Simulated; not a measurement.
# Ge4Cu2Fe4, r2SCAN: a self-consistent calculation at fixed positions

Program: an electronic-structure code (development build), plane waves with its own PAW datasets. The cell is strained, with displaced atoms. It was generated, and needn't be a real material.

## Input

Lengths are in Å, energies in eV and positions fractional. Keys for the starting density, mixing and convergence are left out.

```yaml
crystal:
  lattice:
    - [5.049967, 0.033116, -0.086124]
    - [0.02641, 4.05418, -0.0267]
    - [-0.117249, -0.045579, 6.52283]
  atoms:
    - { symbol: Ge, position: [0.266142, 0.463076, 0.797796] }
    - { symbol: Ge, position: [0.766803, 0.572952, 0.237126] }
    - { symbol: Cu, position: [0.002784, 0.949573, 0.010517] }
    - { symbol: Cu, position: [0.539292, 0.036922, 0.005458] }
    - { symbol: Fe, position: [0.247605, 0.436295, 0.155656] }
    - { symbol: Fe, position: [0.72952, 0.526246, 0.845463] }
    - { symbol: Fe, position: [0.016443, 0.481946, 0.54964] }
    - { symbol: Fe, position: [0.484507, 0.466075, 0.543962] }
    - { symbol: Ge, position: [0.275172, 0.97113, 0.366994] }
    - { symbol: Ge, position: [0.716734, 0.038673, 0.645659] }
kpoints:
  mp_grid: { grid: [4, 5, 3], shift: [0.0, 0.0, 0.0] }
magnetization:
  spin_polarized: false
scf:
  occupations: { method: tetrahedron }
  lower_state_search: "off"
hamiltonian:
  pseudopotentials: { kind: paw }
  xc: r2scan
basis:
  ecutwfc: 500
```

## Result

- Free energy: -48412.4848 eV per cell, -4841.2485 eV per atom (its zero depends on the PAW datasets)
- Valence electrons: 158
- k-points at the start of the run: 31
- Spin: not polarised

Electrons near each atom are the smooth valence density's integral over a sphere (radii in Å: Ge 1.40, Cu 1.40, Fe 1.40). The spheres may overlap, only waves up to 11 Å⁻¹ are summed, and the values aren't ionic charges.

| Atom | Electrons |
|---|---|
| Ge 1 | 14.03 |
| Ge 2 | 13.09 |
| Cu 3 | 18.77 |
| Cu 4 | 18.89 |
| Fe 5 | 16.04 |
| Fe 6 | 16.24 |
| Fe 7 | 16.37 |
| Fe 8 | 16.75 |
| Ge 9 | 13.11 |
| Ge 10 | 13.35 |

Long-wave Fourier components of the smooth valence density, as its integral over the cell times exp(-iG·r), in electrons:

| h k l | d, Å | Re | Im |
|---|---|---|---|
| 0 0 1 | 6.519 | 12.4 | 6.89 |
| 1 0 0 | 5.047 | -5.41 | 0.79 |
| 1 0 -1 | 4.060 | 18.2 | 9.06 |
| 0 1 0 | 4.054 | -19.1 | -4.35 |
| 1 0 1 | 3.925 | -13.8 | 0.14 |
| 0 1 -1 | 3.463 | 17.2 | 12.8 |
| 0 1 1 | 3.422 | 28.8 | -5.67 |
| 0 0 2 | 3.260 | 19.3 | -12.1 |
| 1 1 0 | 3.180 | -10.8 | 15.4 |
| 1 -1 0 | 3.141 | 6.32 | -4.19 |
| 1 1 -1 | 2.896 | 11.5 | 3.34 |
| 1 -1 -1 | 2.842 | 22.7 | -0.28 |
| 1 1 1 | 2.823 | -16.4 | 15.9 |
| 1 -1 1 | 2.817 | -4.97 | -5.72 |

This state isn't known to be the ground state.
